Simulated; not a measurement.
# Si2Sb2Y, PBE: a self-consistent calculation at fixed positions

Program: an electronic-structure code (development build), plane waves with its own PAW datasets. The cell is a known structure type with other elements put in, at an estimated volume. It was generated, and needn't be a real material.

## Input

Lengths are in Å, energies in eV and positions fractional. Keys for the starting density, mixing and convergence are left out.

```yaml
crystal:
  lattice:
    - [4.588583, 0.0, 0.0]
    - [-2.294291, 3.973833, 0.0]
    - [0.0, 0.0, 7.198442]
  atoms:
    - { symbol: Si, position: [0.3333, 0.6667, 0.2599] }
    - { symbol: Si, position: [0.6667, 0.3333, 0.7401] }
    - { symbol: Sb, position: [0.3333, 0.6667, 0.6444] }
    - { symbol: Sb, position: [0.6667, 0.3333, 0.3556] }
    - { symbol: "Y", position: [0.0, 0.0, 0.0] }
kpoints:
  mp_grid: { grid: [5, 5, 3], shift: [0.0, 0.0, 0.0] }
magnetization:
  spin_polarized: false
scf:
  occupations: { method: fermi_dirac, width: 0.0752 }
  lower_state_search: "off"
hamiltonian:
  pseudopotentials: { kind: paw }
  xc: pbe
basis:
  ecutwfc: 420
```

## Result

- Free energy: -18088.5330 eV per cell, -3617.7066 eV per atom (its zero depends on the PAW datasets)
- Energy extrapolated to zero smearing: -18088.5079 eV per cell
- Valence electrons: 49
- k-points at the start of the run: 24
- Spin: not polarised

Electrons near each atom are the smooth valence density's integral over a sphere (radii in Å: Si 1.40, Sb 1.40, Y 1.40). The spheres may overlap, only waves up to 11 Å⁻¹ are summed, and the values aren't ionic charges.

| Atom | Electrons |
|---|---|
| Si 1 | 3.21 |
| Si 2 | 3.21 |
| Sb 3 | 13.12 |
| Sb 4 | 13.12 |
| Y 5 | 8.71 |

Long-wave Fourier components of the smooth valence density, as its integral over the cell times exp(-iG·r), in electrons:

| h k l | d, Å | Re | Im |
|---|---|---|---|
| 0 0 1 | 7.198 | -7.58 | 0.00 |
| 0 1 0 | 3.974 | -5.92 | 0.00 |
| 1 0 0 | 3.974 | -5.92 | 0.00 |
| 1 -1 0 | 3.974 | -5.94 | 0.00 |
| 0 0 2 | 3.599 | -1.90 | 0.00 |
| 0 1 1 | 3.479 | 1.28 | 0.00 |
| 0 1 -1 | 3.479 | 23.0 | 0.00 |
| 1 0 1 | 3.479 | 23.0 | 0.00 |
| 1 0 -1 | 3.479 | 1.28 | 0.00 |
| 1 -1 1 | 3.479 | 1.29 | 0.00 |
| 1 -1 -1 | 3.479 | 23.0 | 0.00 |
| 0 1 2 | 2.668 | 20.3 | 0.00 |
| 0 1 -2 | 2.668 | -6.23 | 0.00 |
| 1 0 2 | 2.668 | -6.23 | 0.00 |

This state isn't known to be the ground state.
